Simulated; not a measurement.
# Be16C8, PBE: a self-consistent calculation at fixed positions

Program: an electronic-structure code (development build), plane waves with its own PAW datasets. The cell is a crystal's, with a point defect. It was generated, and needn't be a real material.

## Input

Lengths are in Å, energies in eV and positions fractional. Keys for the starting density, mixing and convergence are left out.

```yaml
crystal:
  lattice:
    - [-2.11968, 4.147336, 2.061128]
    - [4.378524, 0.078723, 4.103974]
    - [2.286609, 4.235541, -2.070611]
  atoms:
    - { symbol: Be, position: [0.143199, 0.248166, 0.115788] }
    - { symbol: Be, position: [0.114184, 0.772725, 0.150803] }
    - { symbol: Be, position: [0.623657, 0.73443, 0.638077] }
    - { symbol: Be, position: [0.630471, 0.977201, 0.125421] }
    - { symbol: Be, position: [0.631324, 0.256662, 0.628664] }
    - { symbol: Be, position: [0.612528, 0.502559, 0.123201] }
    - { symbol: C, position: [0.123242, 0.502419, 0.64111] }
    - { symbol: Be, position: [0.127389, 0.991811, 0.614495] }
    - { symbol: Be, position: [0.359311, 0.735456, 0.388094] }
    - { symbol: Be, position: [0.355116, 0.258719, 0.380016] }
    - { symbol: Be, position: [0.891851, 0.987873, 0.371672] }
    - { symbol: Be, position: [0.882843, 0.255159, 0.890221] }
    - { symbol: Be, position: [0.862006, 0.487273, 0.392238] }
    - { symbol: Be, position: [0.888221, 0.733032, 0.885059] }
    - { symbol: Be, position: [0.373213, 0.5026, 0.862489] }
    - { symbol: Be, position: [0.378708, 0.972343, 0.888241] }
    - { symbol: C, position: [0.006238, 0.00726, 0.993592] }
    - { symbol: Be, position: [0.999045, 0.519288, 0.020028] }
    - { symbol: C, position: [0.500906, 0.53253, 0.467253] }
    - { symbol: C, position: [0.524675, 0.758815, 0.989936] }
    - { symbol: C, position: [0.476857, 0.978996, 0.51184] }
    - { symbol: C, position: [0.499267, 0.242632, 0.989541] }
    - { symbol: C, position: [0.99129, 0.221883, 0.523103] }
    - { symbol: C, position: [0.026555, 0.731048, 0.492913] }
kpoints:
  mp_grid: { grid: [4, 3, 4], shift: [0.0, 0.0, 0.5] }
magnetization:
  spin_polarized: false
scf:
  occupations: { method: gaussian, width: 0.0154 }
  lower_state_search: "off"
hamiltonian:
  pseudopotentials: { kind: paw }
  xc: pbe
basis:
  ecutwfc: 420
```

## Result

- Free energy: -3482.7527 eV per cell, -145.1147 eV per atom (its zero depends on the PAW datasets)
- Energy extrapolated to zero smearing: -3482.7524 eV per cell
- Valence electrons: 64
- k-points at the start of the run: 24
- Spin: not polarised

Electrons near each atom are the smooth valence density's integral over a sphere (radii in Å: Be 1.31, C 1.06). The spheres may overlap, only waves up to 11 Å⁻¹ are summed, and the values aren't ionic charges.

| Atom | Electrons |
|---|---|
| Be 1 | 3.38 |
| Be 2 | 3.60 |
| Be 3 | 3.52 |
| Be 4 | 3.42 |
| Be 5 | 3.17 |
| Be 6 | 3.54 |
| C 7 | 3.84 |
| Be 8 | 3.83 |
| Be 9 | 4.39 |
| Be 10 | 3.10 |
| Be 11 | 3.24 |
| Be 12 | 3.38 |
| Be 13 | 3.23 |
| Be 14 | 3.44 |
| Be 15 | 3.17 |
| Be 16 | 3.68 |
| C 17 | 4.25 |
| Be 18 | 3.72 |
| C 19 | 4.31 |
| C 20 | 4.35 |
| C 21 | 4.16 |
| C 22 | 4.20 |
| C 23 | 4.22 |
| C 24 | 4.35 |

Long-wave Fourier components of the smooth valence density, as its integral over the cell times exp(-iG·r), in electrons:

| h k l | d, Å | Re | Im |
|---|---|---|---|
| 0 1 0 | 5.987 | 0.21 | 1.89 |
| 0 0 1 | 4.959 | -2.59 | 1.76 |
| 1 0 0 | 4.828 | -0.23 | -2.14 |
| 1 0 1 | 4.189 | -1.83 | 3.23 |
| 0 1 1 | 3.952 | 3.76 | -1.64 |
| 1 -1 0 | 3.828 | 0.43 | 1.65 |
| 0 1 -1 | 3.699 | 2.29 | -0.42 |
| 1 1 0 | 3.692 | 0.91 | -0.65 |
| 1 1 1 | 3.473 | 0.15 | -1.12 |
| 1 -1 1 | 3.393 | 1.72 | -3.06 |
| 1 0 -1 | 3.013 | -3.05 | 0.79 |
| 0 2 0 | 2.994 | -0.19 | -1.64 |
| 1 -1 -1 | 2.763 | 4.17 | 0.48 |
| 0 2 1 | 2.643 | -2.31 | 1.94 |

This state isn't known to be the ground state.
